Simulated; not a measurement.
# As3IrHf2, PBE: a self-consistent calculation at fixed positions

Program: an electronic-structure code (development build), plane waves with its own PAW datasets. The cell is a known structure type with other elements put in, at an estimated volume. It was generated, and needn't be a real material.

## Input

Lengths are in Å, energies in eV and positions fractional. Keys for the starting density, mixing and convergence are left out.

```yaml
crystal:
  lattice:
    - [3.755206, 0.0, 0.0]
    - [0.0, 3.755206, 0.0]
    - [0.0, 0.0, 8.230025]
  atoms:
    - { symbol: As, position: [0.5, 0.5, 0.0] }
    - { symbol: Ir, position: [0.0, 0.0, 0.0] }
    - { symbol: Hf, position: [0.0, 0.5, 0.734] }
    - { symbol: Hf, position: [0.5, 0.0, 0.266] }
    - { symbol: As, position: [0.0, 0.5, 0.382] }
    - { symbol: As, position: [0.5, 0.0, 0.618] }
kpoints:
  mp_grid: { grid: [5, 5, 3], shift: [0.0, 0.0, 0.0] }
magnetization:
  spin_polarized: false
scf:
  occupations: { method: fermi_dirac, width: 0.1364 }
  lower_state_search: "off"
hamiltonian:
  pseudopotentials: { kind: paw }
  xc: pbe
basis:
  ecutwfc: 420
```

## Result

- Free energy: -57950.3745 eV per cell, -9658.3958 eV per atom (its zero depends on the PAW datasets)
- Energy extrapolated to zero smearing: -57950.2809 eV per cell
- Valence electrons: 114
- k-points at the start of the run: 12
- Spin: not polarised

Electrons near each atom are the smooth valence density's integral over a sphere (radii in Å: As 1.40, Ir 1.40, Hf 1.40). The spheres may overlap, only waves up to 11 Å⁻¹ are summed, and the values aren't ionic charges.

| Atom | Electrons |
|---|---|
| As 1 | 14.30 |
| Ir 2 | 16.02 |
| Hf 3 | 23.92 |
| Hf 4 | 23.92 |
| As 5 | 14.15 |
| As 6 | 14.15 |

Long-wave Fourier components of the smooth valence density, as its integral over the cell times exp(-iG·r), in electrons:

| h k l | d, Å | Re | Im |
|---|---|---|---|
| 0 0 1 | 8.230 | 4.11 | 0.00 |
| 0 0 2 | 4.115 | -13.6 | 0.00 |
| 0 1 0 | 3.755 | 0.60 | 0.00 |
| 1 0 0 | 3.755 | 0.60 | 0.00 |
| 0 1 1 | 3.416 | 0.34 | -22.6 |
| 0 1 -1 | 3.416 | 0.34 | 22.6 |
| 1 0 1 | 3.416 | 0.34 | 22.6 |
| 1 0 -1 | 3.416 | 0.34 | -22.6 |
| 0 1 2 | 2.774 | -0.34 | -12.5 |
| 0 1 -2 | 2.774 | -0.34 | 12.5 |
| 1 0 2 | 2.774 | -0.34 | 12.5 |
| 1 0 -2 | 2.774 | -0.34 | -12.5 |
| 0 0 3 | 2.743 | 39.6 | 0.00 |
| 1 1 0 | 2.655 | -32.2 | 0.00 |

This state isn't known to be the ground state.
